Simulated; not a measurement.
# Pt4In2Sr4, PBE: a self-consistent calculation at fixed positions

Program: an electronic-structure code (development build), plane waves with its own PAW datasets. The cell is strained, with displaced atoms. It was generated, and needn't be a real material.

## Input

Lengths are in Å, energies in eV and positions fractional. Keys for the starting density, mixing and convergence are left out.

```yaml
crystal:
  lattice:
    - [5.24991, 3.002372, 0.01255]
    - [5.30784, -3.101675, -0.020942]
    - [1.951751, -0.063499, -8.280288]
  atoms:
    - { symbol: Pt, position: [0.305321, 0.0129, 0.997385] }
    - { symbol: Pt, position: [0.014524, 0.735381, 0.486512] }
    - { symbol: Pt, position: [0.715001, 0.995088, 0.998719] }
    - { symbol: Pt, position: [0.068844, 0.24929, 0.493364] }
    - { symbol: In, position: [0.187625, 0.791973, 0.754137] }
    - { symbol: In, position: [0.920901, 0.08119, 0.226388] }
    - { symbol: Sr, position: [0.503158, 0.213116, 0.645003] }
    - { symbol: Sr, position: [0.841955, 0.457988, 0.841569] }
    - { symbol: Sr, position: [0.553565, 0.735656, 0.34897] }
    - { symbol: Sr, position: [0.256838, 0.504139, 0.153382] }
kpoints:
  mp_grid: { grid: [4, 4, 2], shift: [0.0, 0.0, 0.0] }
magnetization:
  spin_polarized: false
scf:
  occupations: { method: fermi_dirac }
  lower_state_search: "off"
hamiltonian:
  pseudopotentials: { kind: paw }
  xc: pbe
basis:
  ecutwfc: 420
```

## Result

- Free energy: -75471.6127 eV per cell, -7547.1613 eV per atom (its zero depends on the PAW datasets)
- Energy extrapolated to zero smearing: -75471.5319 eV per cell
- Valence electrons: 138
- k-points at the start of the run: 20
- Spin: not polarised

Electrons near each atom are the smooth valence density's integral over a sphere (radii in Å: Pt 1.40, In 1.40, Sr 1.40). The spheres may overlap, only waves up to 11 Å⁻¹ are summed, and the values aren't ionic charges.

| Atom | Electrons |
|---|---|
| Pt 1 | 17.04 |
| Pt 2 | 16.92 |
| Pt 3 | 17.00 |
| Pt 4 | 16.84 |
| In 5 | 11.45 |
| In 6 | 11.60 |
| Sr 7 | 8.06 |
| Sr 8 | 8.05 |
| Sr 9 | 8.05 |
| Sr 10 | 8.06 |

Long-wave Fourier components of the smooth valence density, as its integral over the cell times exp(-iG·r), in electrons:

| h k l | d, Å | Re | Im |
|---|---|---|---|
| 0 0 1 | 8.278 | 1.43 | -1.61 |
| 0 1 0 | 5.284 | 27.7 | 2.64 |
| 1 0 0 | 5.211 | 23.3 | -10.6 |
| 1 1 0 | 5.137 | -0.41 | 3.88 |
| 1 1 1 | 4.899 | -1.07 | -2.11 |
| 0 1 1 | 4.737 | 22.2 | -5.74 |
| 1 0 1 | 4.640 | -19.3 | 2.61 |
| 0 1 -1 | 4.216 | 24.3 | 1.93 |
| 1 0 -1 | 4.211 | -28.7 | 9.51 |
| 0 0 2 | 4.139 | 27.7 | 1.58 |
| 1 1 -1 | 3.974 | -0.54 | 1.31 |
| 1 1 2 | 3.660 | -9.86 | -3.53 |
| 0 1 2 | 3.482 | 6.52 | -7.99 |
| 1 0 2 | 3.425 | -0.53 | 1.70 |

This state isn't known to be the ground state.
